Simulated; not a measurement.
# K2Ce2O4, r2SCAN: a self-consistent calculation at fixed positions

Program: an electronic-structure code (development build), plane waves with its own PAW datasets. The cell is a known structure type with other elements put in, at an estimated volume. It was generated, and needn't be a real material.

## Input

Lengths are in Å, energies in eV and positions fractional. Keys for the starting density, mixing and convergence are left out.

```yaml
crystal:
  lattice:
    - [3.652687, 0.0, 0.0]
    - [-3.652686, 2.108884, 12.31384]
    - [1.826343, -3.163326, 0.0]
  atoms:
    - { symbol: K, position: [0.0, 0.0, 0.0] }
    - { symbol: K, position: [0.0, 0.5, 0.0] }
    - { symbol: Ce, position: [0.5, 0.25, 0.5], spin: 1.0 }
    - { symbol: Ce, position: [0.5, 0.75, 0.5], spin: 1.0 }
    - { symbol: O, position: [0.24, 0.36, 0.24] }
    - { symbol: O, position: [0.24, 0.86, 0.24] }
    - { symbol: O, position: [0.76, 0.14, 0.76] }
    - { symbol: O, position: [0.76, 0.64, 0.76] }
kpoints:
  mp_grid: { grid: [6, 2, 6], shift: [0.0, 0.0, 0.0] }
magnetization:
  spin_polarized: true
scf:
  occupations: { method: fermi_dirac }
hamiltonian:
  pseudopotentials: { kind: paw }
  xc: r2scan
basis:
  ecutwfc: 500
```

## Result

- Free energy: -18550.6900 eV per cell, -2318.8363 eV per atom (its zero depends on the PAW datasets)
- Energy extrapolated to zero smearing: -18550.6824 eV per cell
- Valence electrons: 66
- k-points at the start of the run: 26
- Spin: collinear
- Total spin moment of the cell: about 2.0 μB

Electrons near each atom are the smooth valence density's integral over a sphere (radii in Å: K 1.40, Ce 1.40, O 0.95). The spheres may overlap, only waves up to 11 Å⁻¹ are summed, and the values aren't ionic charges. The spin moments are the program's own, from other spheres that don't overlap.

| Atom | Electrons | Spin moment, μB |
|---|---|---|
| K 1 | 7.92 | 0.00 |
| K 2 | 7.92 | 0.00 |
| Ce 3 | 9.31 | 0.94 |
| Ce 4 | 9.31 | 0.94 |
| O 5 | 5.64 | -0.03 |
| O 6 | 5.64 | -0.03 |
| O 7 | 5.64 | -0.03 |
| O 8 | 5.64 | -0.03 |

Long-wave Fourier components of the smooth valence density, as its integral over the cell times exp(-iG·r), in electrons:

| h k l | d, Å | Re | Im |
|---|---|---|---|
| 0 2 0 | 6.157 | -7.57 | 0.00 |
| 0 0 1 | 3.118 | 1.89 | 0.00 |
| 1 0 0 | 3.118 | 1.89 | 0.00 |
| 1 -2 1 | 3.118 | 1.89 | 0.00 |
| 0 4 0 | 3.079 | 2.70 | 0.00 |
| 0 2 -1 | 2.993 | 1.11 | 0.00 |
| 1 0 1 | 2.993 | 1.11 | 0.00 |
| 1 -2 0 | 2.993 | 1.11 | 0.00 |
| 0 2 1 | 2.610 | 32.0 | 0.00 |
| 1 2 0 | 2.610 | 32.0 | 0.00 |
| 1 -4 1 | 2.610 | 32.0 | 0.00 |
| 0 4 -1 | 2.403 | 6.72 | 0.00 |
| 1 -4 0 | 2.403 | 6.72 | 0.00 |
| 1 2 1 | 2.403 | 6.72 | 0.00 |

This state isn't known to be the ground state. An open f shell has many self-consistent states, and a run often ends in a higher one.
